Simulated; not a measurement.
# Ga2O4Cu2, PBEsol: a self-consistent calculation at fixed positions

Program: an electronic-structure code (development build), plane waves with its own PAW datasets. The cell is strained, with displaced atoms. It was generated, and needn't be a real material.

## Input

Lengths are in Å, energies in eV and positions fractional. Keys for the starting density, mixing and convergence are left out.

```yaml
crystal:
  lattice:
    - [0.791099, -3.133753, -0.015135]
    - [0.706533, 0.166706, -5.251532]
    - [4.91435, 1.357715, 2.654689]
  atoms:
    - { symbol: Ga, position: [0.993844, 0.508347, 0.513161] }
    - { symbol: Ga, position: [0.499472, 0.007651, 0.509963] }
    - { symbol: O, position: [0.997766, 0.113177, 0.326725] }
    - { symbol: O, position: [0.48886, 0.613334, 0.336564] }
    - { symbol: O, position: [0.005854, 0.88005, 0.661164] }
    - { symbol: O, position: [0.505283, 0.395097, 0.669423] }
    - { symbol: Cu, position: [0.012567, 0.002134, 0.012685] }
    - { symbol: Cu, position: [0.496646, 0.505275, 0.990342] }
kpoints:
  mp_grid: { grid: [6, 4, 4], shift: [0.0, 0.5, 0.0] }
magnetization:
  spin_polarized: false
scf:
  occupations: { method: cold, width: 0.063 }
  lower_state_search: "off"
hamiltonian:
  pseudopotentials: { kind: paw }
  xc: pbesol
basis:
  ecutwfc: 420
```

## Result

- Free energy: -22907.1245 eV per cell, -2863.3906 eV per atom (its zero depends on the PAW datasets)
- Energy extrapolated to zero smearing: -22907.1245 eV per cell
- Valence electrons: 88
- k-points at the start of the run: 48
- Spin: not polarised

Electrons near each atom are the smooth valence density's integral over a sphere (radii in Å: Ga 1.40, O 0.95, Cu 1.40). The spheres may overlap, only waves up to 11 Å⁻¹ are summed, and the values aren't ionic charges.

| Atom | Electrons |
|---|---|
| Ga 1 | 12.80 |
| Ga 2 | 12.60 |
| O 3 | 5.79 |
| O 4 | 5.71 |
| O 5 | 5.75 |
| O 6 | 5.80 |
| Cu 7 | 19.27 |
| Cu 8 | 19.20 |

Long-wave Fourier components of the smooth valence density, as the integral over the cell of the density times exp(-iG·r), in electrons:

| h k l | d, Å | Re | Im |
|---|---|---|---|
| 0 0 1 | 5.413 | 1.10 | 1.14 |
| 0 1 0 | 4.993 | -0.33 | 0.80 |
| 0 1 -1 | 4.500 | 0.58 | 2.78 |
| 1 0 0 | 3.231 | -0.04 | -1.45 |
| 0 1 1 | 3.176 | -0.21 | -2.93 |
| 0 1 -2 | 2.807 | -0.10 | 4.47 |
| 1 0 -1 | 2.800 | 0.28 | 0.48 |
| 1 0 1 | 2.749 | -0.30 | -3.58 |
| 1 -1 0 | 2.714 | 22.8 | -1.30 |
| 1 1 0 | 2.712 | 23.6 | -0.92 |
| 0 0 2 | 2.706 | 36.1 | -3.12 |
| 1 1 -1 | 2.646 | 46.4 | -0.48 |
| 0 2 -1 | 2.628 | 23.0 | -0.72 |
| 1 -1 1 | 2.604 | 47.0 | -0.36 |

This state isn't known to be the ground state.
